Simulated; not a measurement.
# In4S4, PBEsol with spin-orbit coupling: a self-consistent calculation at fixed positions

Program: an electronic-structure code (development build), plane waves with its own PAW datasets. The cell is a known structure type with other elements put in, at an estimated volume, with no exact symmetry. It was generated, and needn't be a real material.

## Input

Lengths are in Å, energies in eV and positions fractional. Keys for the starting density, mixing and convergence are left out.

```yaml
crystal:
  lattice:
    - [4.54912734, 0.0029984, -0.05308344]
    - [0.00718325, 10.77385151, -0.47418857]
    - [-0.04708461, -0.17555892, 4.03319115]
  atoms:
    - { symbol: In, position: [0.126682, 0.125506, 0.26574] }
    - { symbol: In, position: [0.878233, 0.887567, 0.757097] }
    - { symbol: In, position: [0.638586, 0.376223, 0.749608] }
    - { symbol: In, position: [0.373973, 0.625588, 0.260471] }
    - { symbol: S, position: [0.500815, 0.857562, 0.25695] }
    - { symbol: S, position: [0.500653, 0.141378, 0.76796] }
    - { symbol: S, position: [0.990054, 0.654864, 0.747878] }
    - { symbol: S, position: [0.001084, 0.350084, 0.240674] }
kpoints:
  mp_grid: { grid: [4, 2, 5], shift: [0.5, 0.5, 0.0] }
magnetization:
  noncollinear: true
  spin_orbit: true
scf:
  occupations: { method: fermi_dirac }
hamiltonian:
  pseudopotentials: { kind: paw_fr }
  xc: pbesol
basis:
  ecutwfc: 420
```

## Result

- Free energy: -25651.0183 eV per cell, -3206.3773 eV per atom (its zero depends on the PAW datasets)
- Energy extrapolated to zero smearing: -25650.9674 eV per cell
- Valence electrons: 76
- k-points at the start of the run: 20
- Spin: spinor wavefunctions, with every site's spin moment under 0.01 μB

Electrons near each atom are the smooth valence density's integral over a sphere (radii in Å: In 1.40, S 1.32). The spheres may overlap, only waves up to 11 Å⁻¹ are summed, and the values aren't ionic charges.

| Atom | Electrons |
|---|---|
| In 1 | 11.36 |
| In 2 | 11.33 |
| In 3 | 11.33 |
| In 4 | 11.31 |
| S 5 | 5.22 |
| S 6 | 5.22 |
| S 7 | 5.21 |
| S 8 | 5.26 |

Long-wave Fourier components of the smooth valence density, as its integral over the cell times exp(-iG·r), in electrons:

| h k l | d, Å | Re | Im |
|---|---|---|---|
| 0 1 0 | 10.743 | 1.19 | -0.50 |
| 0 2 0 | 5.372 | -3.36 | -0.05 |
| 1 0 0 | 4.548 | 0.70 | 0.58 |
| 1 -1 0 | 4.189 | 8.88 | 0.36 |
| 1 1 0 | 4.188 | 10.0 | -0.94 |
| 0 0 1 | 4.021 | -0.64 | 0.04 |
| 0 1 -1 | 3.878 | -0.01 | -0.72 |
| 0 1 1 | 3.662 | 0.37 | 0.35 |
| 0 3 0 | 3.581 | 1.94 | 0.74 |
| 1 -2 0 | 3.471 | 24.0 | 0.35 |
| 1 2 0 | 3.471 | -23.9 | 1.67 |
| 0 2 -1 | 3.363 | 20.8 | 0.03 |
| 0 2 1 | 3.092 | -20.1 | 2.66 |
| 1 0 -1 | 3.048 | 22.0 | 0.50 |

This state isn't known to be the ground state.
